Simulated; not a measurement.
# Re10, r2SCAN: a self-consistent calculation at fixed positions

Program: an electronic-structure code (development build), plane waves with its own PAW datasets. The cell is a slab in vacuum. It was generated, and needn't be a real material.

## Input

Lengths are in Å, energies in eV and positions fractional. Keys for the starting density, mixing and convergence are left out.

```yaml
crystal:
  lattice:
    - [3.226649, 0.0, 0.0]
    - [1.530306, 2.640866, 0.0]
    - [0.0, 0.0, 39.77303147]
  atoms:
    - { symbol: Re, position: [0.286616, 0.338471, 0.21371265] }
    - { symbol: Re, position: [0.22425, 0.473166, 0.33714441] }
    - { symbol: Re, position: [0.582355, 0.22557, 0.46902028] }
    - { symbol: Re, position: [0.490696, 0.399411, 0.60032303] }
    - { symbol: Re, position: [0.63101, 0.245449, 0.71872068] }
    - { symbol: Re, position: [0.695868, 0.712392, 0.27648555] }
    - { symbol: Re, position: [0.816102, 0.576167, 0.4024205] }
    - { symbol: Re, position: [0.816724, 0.716926, 0.53573375] }
    - { symbol: Re, position: [0.826982, 0.667566, 0.65589417] }
    - { symbol: Re, position: [0.096528, 0.469802, 0.78628735] }
kpoints:
  mp_grid: { grid: [6, 7, 1], shift: [0.0, 0.0, 0.0] }
magnetization:
  spin_polarized: false
scf:
  occupations: { method: fermi_dirac }
  lower_state_search: "off"
hamiltonian:
  pseudopotentials: { kind: paw }
  xc: r2scan
efield:
  axis: 3
  dipole_correction: true
basis:
  ecutwfc: 500
```

## Result

- Free energy: -108785.9248 eV per cell, -10878.5925 eV per atom (its zero depends on the PAW datasets)
- Energy extrapolated to zero smearing: -108785.6819 eV per cell
- Valence electrons: 150
- k-points at the start of the run: 22
- Spin: not polarised

Electrons near each atom are the smooth valence density's integral over a sphere (radii in Å: Re 1.40). The spheres may overlap, only waves up to 11 Å⁻¹ are summed, and the values aren't ionic charges.

| Atom | Electrons |
|---|---|
| Re 1 | 13.02 |
| Re 2 | 13.11 |
| Re 3 | 13.01 |
| Re 4 | 13.18 |
| Re 5 | 13.04 |
| Re 6 | 13.11 |
| Re 7 | 13.04 |
| Re 8 | 13.03 |
| Re 9 | 13.22 |
| Re 10 | 12.96 |

Long-wave Fourier components of the smooth valence density, as its integral over the cell times exp(-iG·r), in electrons:

| h k l | d, Å | Re | Im |
|---|---|---|---|
| 0 0 1 | 39.773 | -68.3 | 0.21 |
| 0 0 2 | 19.887 | -30.0 | -2.34 |
| 0 0 3 | 13.258 | 10.3 | 3.41 |
| 0 0 4 | 9.943 | 16.5 | -0.69 |
| 0 0 5 | 7.955 | 9.10 | -2.66 |
| 0 0 6 | 6.629 | -6.13 | 2.61 |
| 0 0 7 | 5.682 | -13.5 | -0.60 |
| 0 0 8 | 4.972 | -3.04 | -0.42 |
| 0 0 9 | 4.419 | 7.51 | 1.42 |
| 0 0 10 | 3.977 | 12.0 | -3.29 |
| 0 0 11 | 3.616 | 1.76 | 2.28 |
| 0 0 12 | 3.314 | -19.4 | 4.04 |
| 0 0 13 | 3.059 | -3.96 | -9.86 |
| 0 0 14 | 2.841 | 3.53 | 7.71 |

This state isn't known to be the ground state.
